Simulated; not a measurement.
# H5Pb5, PBE: a self-consistent calculation at fixed positions

Program: an electronic-structure code (development build), plane waves with its own PAW datasets. The cell is a slab in vacuum. It was generated, and needn't be a real material.

## Input

Lengths are in Å, energies in eV and positions fractional. Keys for the starting density, mixing and convergence are left out.

```yaml
crystal:
  lattice:
    - [3.395091, 0.0, 0.0]
    - [0.22726, -3.41521, 0.0]
    - [0.0, 0.0, 28.760416]
  atoms:
    - { symbol: H, position: [0.008451, 0.99153, 0.027086] }
    - { symbol: H, position: [0.996352, 0.967405, 0.146482] }
    - { symbol: H, position: [0.045914, 0.967881, 0.259124] }
    - { symbol: H, position: [0.98976, 0.897162, 0.379331] }
    - { symbol: H, position: [0.015146, 0.916592, 0.49628] }
    - { symbol: Pb, position: [0.466939, 0.47855, 0.083087] }
    - { symbol: Pb, position: [0.472149, 0.405389, 0.204541] }
    - { symbol: Pb, position: [0.481696, 0.45134, 0.325297] }
    - { symbol: Pb, position: [0.513724, 0.403582, 0.43839] }
    - { symbol: Pb, position: [0.523247, 0.36833, 0.55655] }
kpoints:
  mp_grid: { grid: [5, 5, 1], shift: [0.0, 0.0, 0.0] }
magnetization:
  spin_polarized: false
scf:
  occupations: { method: fermi_dirac }
  lower_state_search: "off"
hamiltonian:
  pseudopotentials: { kind: paw }
  xc: pbe
basis:
  ecutwfc: 420
```

## Result

- Free energy: -59604.4568 eV per cell, -5960.4457 eV per atom (its zero depends on the PAW datasets)
- Energy extrapolated to zero smearing: -59604.3714 eV per cell
- Valence electrons: 75
- k-points at the start of the run: 13
- Spin: not polarised

Electrons near each atom are the smooth valence density's integral over a sphere (radii in Å: H 0.66, Pb 1.40). The spheres may overlap, only waves up to 11 Å⁻¹ are summed, and the values aren't ionic charges.

| Atom | Electrons |
|---|---|
| H 1 | 0.50 |
| H 2 | 0.53 |
| H 3 | 0.52 |
| H 4 | 0.52 |
| H 5 | 0.51 |
| Pb 6 | 11.82 |
| Pb 7 | 11.86 |
| Pb 8 | 11.88 |
| Pb 9 | 11.89 |
| Pb 10 | 11.88 |

Long-wave Fourier components of the smooth valence density, as its integral over the cell times exp(-iG·r), in electrons:

| h k l | d, Å | Re | Im |
|---|---|---|---|
| 0 0 1 | 28.760 | -16.4 | -35.7 |
| 0 0 2 | 14.380 | 8.19 | -7.49 |
| 0 0 3 | 9.587 | -8.60 | -3.70 |
| 0 0 4 | 7.190 | -1.83 | -11.1 |
| 0 0 5 | 5.752 | -0.06 | 1.16 |
| 0 0 6 | 4.793 | -10.8 | -9.21 |
| 0 0 7 | 4.109 | -2.10 | -6.45 |
| 0 0 8 | 3.595 | -31.7 | 15.4 |
| 0 1 0 | 3.415 | -32.3 | -18.1 |
| 0 1 1 | 3.391 | -0.08 | 25.0 |
| 0 1 -1 | 3.391 | 12.6 | -8.13 |
| 1 0 0 | 3.388 | -37.3 | -2.45 |
| 1 0 1 | 3.364 | 6.25 | 14.2 |
| 1 0 -1 | 3.364 | 13.1 | -20.7 |

This state isn't known to be the ground state.
